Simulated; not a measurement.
# Ca4H4Br4, PBE: a self-consistent calculation at fixed positions

Program: an electronic-structure code (development build), plane waves with its own PAW datasets. The cell is a slab in vacuum. It was generated, and needn't be a real material.

## Input

Lengths are in Å, energies in eV and positions fractional. Keys for the starting density, mixing and convergence are left out.

```yaml
crystal:
  lattice:
    - [3.886968, 0.0, 0.0]
    - [-0.077666, 7.959601, 0.0]
    - [0.0, 0.0, 20.913676]
  atoms:
    - { symbol: Ca, position: [0.482446, 0.119293, 0.047955] }
    - { symbol: Ca, position: [0.497304, 0.122415, 0.243891] }
    - { symbol: Ca, position: [0.997092, 0.843153, 0.148785] }
    - { symbol: Ca, position: [0.955234, 0.810992, 0.344811] }
    - { symbol: H, position: [0.982065, 0.987514, 0.052281] }
    - { symbol: H, position: [0.970177, 0.975244, 0.247969] }
    - { symbol: H, position: [0.456631, 0.980249, 0.149829] }
    - { symbol: H, position: [0.515666, 0.949553, 0.334679] }
    - { symbol: Br, position: [0.536685, 0.665095, 0.042521] }
    - { symbol: Br, position: [0.504516, 0.641186, 0.241658] }
    - { symbol: Br, position: [0.006815, 0.315521, 0.143728] }
    - { symbol: Br, position: [0.986751, 0.274304, 0.341943] }
kpoints:
  mp_grid: { grid: [5, 3, 1], shift: [0.0, 0.5, 0.0] }
magnetization:
  spin_polarized: false
scf:
  occupations: { method: fermi_dirac, width: 0.0439 }
  lower_state_search: "off"
hamiltonian:
  pseudopotentials: { kind: paw }
  xc: pbe
basis:
  ecutwfc: 420
```

## Result

- Free energy: -18476.0373 eV per cell, -1539.6698 eV per atom (its zero depends on the PAW datasets)
- Energy extrapolated to zero smearing: -18476.0373 eV per cell
- Valence electrons: 72
- k-points at the start of the run: 8
- Spin: not polarised

Electrons near each atom are the smooth valence density's integral over a sphere (radii in Å: Ca 1.40, H 0.66, Br 1.40). The spheres may overlap, only waves up to 11 Å⁻¹ are summed, and the values aren't ionic charges.

| Atom | Electrons |
|---|---|
| Ca 1 | 8.34 |
| Ca 2 | 8.39 |
| Ca 3 | 8.39 |
| Ca 4 | 8.34 |
| H 5 | 0.66 |
| H 6 | 0.67 |
| H 7 | 0.68 |
| H 8 | 0.66 |
| Br 9 | 6.03 |
| Br 10 | 6.06 |
| Br 11 | 6.05 |
| Br 12 | 6.05 |

Long-wave Fourier components of the smooth valence density, as the integral over the cell of the density times exp(-iG·r), in electrons:

| h k l | d, Å | Re | Im |
|---|---|---|---|
| 0 0 1 | 20.914 | 18.7 | -51.7 |
| 0 0 2 | 10.457 | -14.0 | -11.5 |
| 0 1 0 | 7.960 | 14.3 | 2.38 |
| 0 1 1 | 7.439 | 5.74 | -10.6 |
| 0 1 -1 | 7.439 | 2.38 | 10.0 |
| 0 0 3 | 6.971 | 9.02 | -4.97 |
| 0 1 2 | 6.333 | -3.56 | -3.40 |
| 0 1 -2 | 6.333 | -1.62 | 2.34 |
| 0 1 3 | 5.244 | 2.64 | -1.01 |
| 0 1 -3 | 5.244 | 1.11 | 2.09 |
| 0 0 4 | 5.228 | -2.33 | -13.7 |
| 0 1 4 | 4.370 | -1.23 | -7.28 |
| 0 1 -4 | 4.370 | 0.58 | 0.14 |
| 0 0 5 | 4.183 | -0.19 | -0.06 |

This state isn't known to be the ground state.
